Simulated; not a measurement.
# BiC6K2, r2SCAN: a self-consistent calculation at fixed positions

Program: an electronic-structure code (development build), plane waves with its own PAW datasets. The cell is a known structure type with other elements put in, at an estimated volume. It was generated, and needn't be a real material.

## Input

Lengths are in Å, energies in eV and positions fractional. Keys for the starting density, mixing and convergence are left out.

```yaml
crystal:
  lattice:
    - [2.936375, 5.085948, 0.0]
    - [-2.936375, 5.085948, 0.0]
    - [0.0, 0.0, 4.576195]
  atoms:
    - { symbol: Bi, position: [0.0, 0.0, 0.0] }
    - { symbol: C, position: [0.3254, 0.8373, 0.2299] }
    - { symbol: C, position: [0.8373, 0.3254, 0.2299] }
    - { symbol: C, position: [0.8373, 0.8373, 0.2299] }
    - { symbol: C, position: [0.1627, 0.1627, 0.7701] }
    - { symbol: C, position: [0.1627, 0.6746, 0.7701] }
    - { symbol: C, position: [0.6746, 0.1627, 0.7701] }
    - { symbol: K, position: [0.3333, 0.3334, 0.2955] }
    - { symbol: K, position: [0.6667, 0.6666, 0.7045] }
kpoints:
  mp_grid: { grid: [4, 4, 4], shift: [0.0, 0.0, 0.5] }
magnetization:
  spin_polarized: false
scf:
  occupations: { method: cold, width: 0.0386 }
  lower_state_search: "off"
hamiltonian:
  pseudopotentials: { kind: paw }
  xc: r2scan
basis:
  ecutwfc: 500
```

## Result

- Free energy: -16969.9128 eV per cell, -1885.5459 eV per atom (its zero depends on the PAW datasets)
- Energy extrapolated to zero smearing: -16969.9122 eV per cell
- Valence electrons: 57
- k-points at the start of the run: 20
- Spin: not polarised

Electrons near each atom are the smooth valence density's integral over a sphere (radii in Å: Bi 1.40, C 1.06, K 1.40). The spheres may overlap, only waves up to 11 Å⁻¹ are summed, and the values aren't ionic charges.

| Atom | Electrons |
|---|---|
| Bi 1 | 14.44 |
| C 2 | 3.40 |
| C 3 | 3.40 |
| C 4 | 3.40 |
| C 5 | 3.40 |
| C 6 | 3.40 |
| C 7 | 3.40 |
| K 8 | 7.95 |
| K 9 | 7.95 |

Long-wave Fourier components of the smooth valence density, as its integral over the cell times exp(-iG·r), in electrons:

| h k l | d, Å | Re | Im |
|---|---|---|---|
| 0 1 0 | 5.086 | 8.19 | 0.00 |
| 1 1 0 | 5.086 | 8.20 | 0.00 |
| 1 0 0 | 5.086 | 8.20 | 0.00 |
| 0 0 1 | 4.576 | 9.41 | 0.00 |
| 0 1 1 | 3.402 | 5.54 | 0.00 |
| 0 1 -1 | 3.402 | 15.9 | 0.00 |
| 1 1 1 | 3.402 | 15.9 | 0.00 |
| 1 1 -1 | 3.402 | 5.53 | 0.00 |
| 1 0 1 | 3.402 | 5.53 | 0.00 |
| 1 0 -1 | 3.402 | 15.9 | 0.00 |
| 1 2 0 | 2.936 | 13.1 | 0.00 |
| 1 -1 0 | 2.936 | 13.1 | 0.00 |
| 2 1 0 | 2.936 | 13.1 | 0.00 |
| 0 2 0 | 2.543 | -3.10 | 0.00 |

This state isn't known to be the ground state.
